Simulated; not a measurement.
# Ga2O4Cu2, r2SCAN +U: a self-consistent calculation at fixed positions

Program: an electronic-structure code (development build), plane waves with its own PAW datasets. The cell matches entry 1537363 of the Crystallography Open Database, at 1.040 times its volume per atom.

## Input

Lengths are in Å, energies in eV and positions fractional. Keys for the starting density, mixing and convergence are left out.

```yaml
crystal:
  lattice:
    - [12.09087118, 0.0, 0.0]
    - [5.26686536, 2.96772521, 0.0]
    - [5.26686536, 1.38173568, 2.62644081]
  atoms:
    - { symbol: Ga, position: [0.25, 0.5, 0.5] }
    - { symbol: Ga, position: [0.75, 0.5, 0.5] }
    - { symbol: O, position: [0.055, 0.11, 0.11] }
    - { symbol: O, position: [0.555, 0.11, 0.11] }
    - { symbol: O, position: [0.445, 0.89, 0.89] }
    - { symbol: O, position: [0.945, 0.89, 0.89] }
    - { symbol: Cu, position: [0.0, 0.0, 0.0] }
    - { symbol: Cu, position: [0.5, 0.0, 0.0] }
kpoints:
  mp_grid: { grid: [4, 7, 7], shift: [0.0, 0.5, 0.5] }
magnetization:
  spin_polarized: true
scf:
  occupations: { method: fermi_dirac }
hamiltonian:
  pseudopotentials: { kind: paw }
  xc: r2scan
  hubbard:
    projectors: all-electron-ortho-atomic
    sites: [{ species: Cu, l: d, u_eff: 2.56 }]
basis:
  ecutwfc: 500
```

## Result

- Free energy: -23118.0799 eV per cell, -2889.7600 eV per atom (its zero depends on the PAW datasets)
- Energy extrapolated to zero smearing: -23118.0798 eV per cell
- Valence electrons: 88
- k-points at the start of the run: 60
- Spin: collinear, with every site's spin moment under 0.01 μB

Electrons near each atom are the smooth valence density's integral over a sphere (radii in Å: Ga 1.40, O 0.95, Cu 1.40). The spheres may overlap, only waves up to 11 Å⁻¹ are summed, and the values aren't ionic charges.

| Atom | Electrons |
|---|---|
| Ga 1 | 12.58 |
| Ga 2 | 12.58 |
| O 3 | 5.77 |
| O 4 | 5.77 |
| O 5 | 5.77 |
| O 6 | 5.77 |
| Cu 7 | 18.67 |
| Cu 8 | 18.67 |

Long-wave Fourier components of the smooth valence density, as its integral over the cell times exp(-iG·r), in electrons:

| h k l | d, Å | Re | Im |
|---|---|---|---|
| 2 1 1 | 5.780 | 1.38 | 0.00 |
| 4 2 2 | 2.890 | 37.0 | 0.00 |
| 2 0 0 | 2.626 | 23.2 | 0.00 |
| 0 0 1 | 2.626 | 23.2 | 0.00 |
| 0 1 0 | 2.626 | 23.2 | 0.00 |
| 2 1 0 | 2.541 | 46.1 | 0.00 |
| 2 0 1 | 2.541 | 46.1 | 0.00 |
| 0 1 1 | 2.541 | 46.1 | 0.00 |
| 4 1 1 | 2.265 | 27.2 | 0.00 |
| 2 1 2 | 2.265 | 27.2 | 0.00 |
| 2 2 1 | 2.265 | 27.2 | 0.00 |
| 4 2 1 | 2.109 | -3.08 | 0.00 |
| 4 1 2 | 2.109 | -3.08 | 0.00 |
| 2 2 2 | 2.109 | -3.08 | 0.00 |

This state isn't known to be the ground state.
